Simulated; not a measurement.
# Zr3Ga3Ni6, a composed functional: a self-consistent calculation at fixed positions

Program: an electronic-structure code (development build), plane waves with its own PAW datasets. The cell is a slab in vacuum. It was generated, and needn't be a real material.

## Input

Lengths are in Å, energies in eV and positions fractional. Keys for the starting density, mixing and convergence are left out.

```yaml
crystal:
  lattice:
    - [4.451721, 0.0, 0.0]
    - [-2.225097, 3.853977, 0.0]
    - [0.0, 0.0, 21.455741]
  atoms:
    - { symbol: Zr, position: [0.818769, 0.188443, 0.143795] }
    - { symbol: Zr, position: [0.110872, 0.893338, 0.33703] }
    - { symbol: Zr, position: [0.511945, 0.559355, 0.494213] }
    - { symbol: Ga, position: [0.049403, 0.837783, 0.072226] }
    - { symbol: Ga, position: [0.437465, 0.562092, 0.218895] }
    - { symbol: Ga, position: [0.833571, 0.221502, 0.410701] }
    - { symbol: Ni, position: [0.409389, 0.492266, 0.102231] }
    - { symbol: Ni, position: [0.862709, 0.225449, 0.262949] }
    - { symbol: Ni, position: [0.132195, 0.844718, 0.44222] }
    - { symbol: Ni, position: [0.78708, 0.212765, 0.021183] }
    - { symbol: Ni, position: [0.148829, 0.861584, 0.191979] }
    - { symbol: Ni, position: [0.38444, 0.5113, 0.370341] }
kpoints:
  mp_grid: { grid: [5, 5, 1], shift: [0.0, 0.0, 0.0] }
magnetization:
  spin_polarized: false
scf:
  occupations: { method: fermi_dirac }
  lower_state_search: "off"
hamiltonian:
  pseudopotentials: { kind: paw }
  xc:
    exchange: { pbe: { weight: 1.0, kappa: 1.281, mu: 0.1548 } }
    correlation: { pbe: { weight: 1.0, beta: 0.0405 } }
basis:
  ecutwfc: 420
```

## Result

- Free energy: -58682.9488 eV per cell, -4890.2457 eV per atom (its zero depends on the PAW datasets)
- Energy extrapolated to zero smearing: -58682.7799 eV per cell
- Valence electrons: 183
- k-points at the start of the run: 13
- Spin: not polarised

Electrons near each atom are the smooth valence density's integral over a sphere (radii in Å: Zr 1.40, Ga 1.40, Ni 1.38). The spheres may overlap, only waves up to 11 Å⁻¹ are summed, and the values aren't ionic charges.

| Atom | Electrons |
|---|---|
| Zr 1 | 10.17 |
| Zr 2 | 10.16 |
| Zr 3 | 9.87 |
| Ga 4 | 12.08 |
| Ga 5 | 12.17 |
| Ga 6 | 12.21 |
| Ni 7 | 17.66 |
| Ni 8 | 17.53 |
| Ni 9 | 17.87 |
| Ni 10 | 17.19 |
| Ni 11 | 17.65 |
| Ni 12 | 17.78 |

Long-wave Fourier components of the smooth valence density, as the integral over the cell of the density times exp(-iG·r), in electrons:

| h k l | d, Å | Re | Im |
|---|---|---|---|
| 0 0 1 | 21.456 | 0.55 | -112 |
| 0 0 2 | 10.728 | 8.54 | -4.55 |
| 0 0 3 | 7.152 | -8.30 | -44.3 |
| 0 0 4 | 5.364 | -2.89 | 12.2 |
| 0 0 5 | 4.291 | 17.8 | -25.4 |
| 1 0 0 | 3.855 | 15.6 | -11.0 |
| 1 -1 0 | 3.855 | -1.27 | 11.4 |
| 0 1 0 | 3.854 | -6.53 | -2.26 |
| 1 0 1 | 3.795 | -10.5 | 3.85 |
| 1 0 -1 | 3.795 | 15.9 | 26.2 |
| 1 -1 1 | 3.794 | 2.31 | 3.82 |
| 1 -1 -1 | 3.794 | -18.0 | 5.90 |
| 0 1 1 | 3.793 | 3.52 | -10.3 |
| 0 1 -1 | 3.793 | 4.36 | -18.5 |

This state isn't known to be the ground state. Spin polarisation was switched off, and a magnetic state may lie much lower.
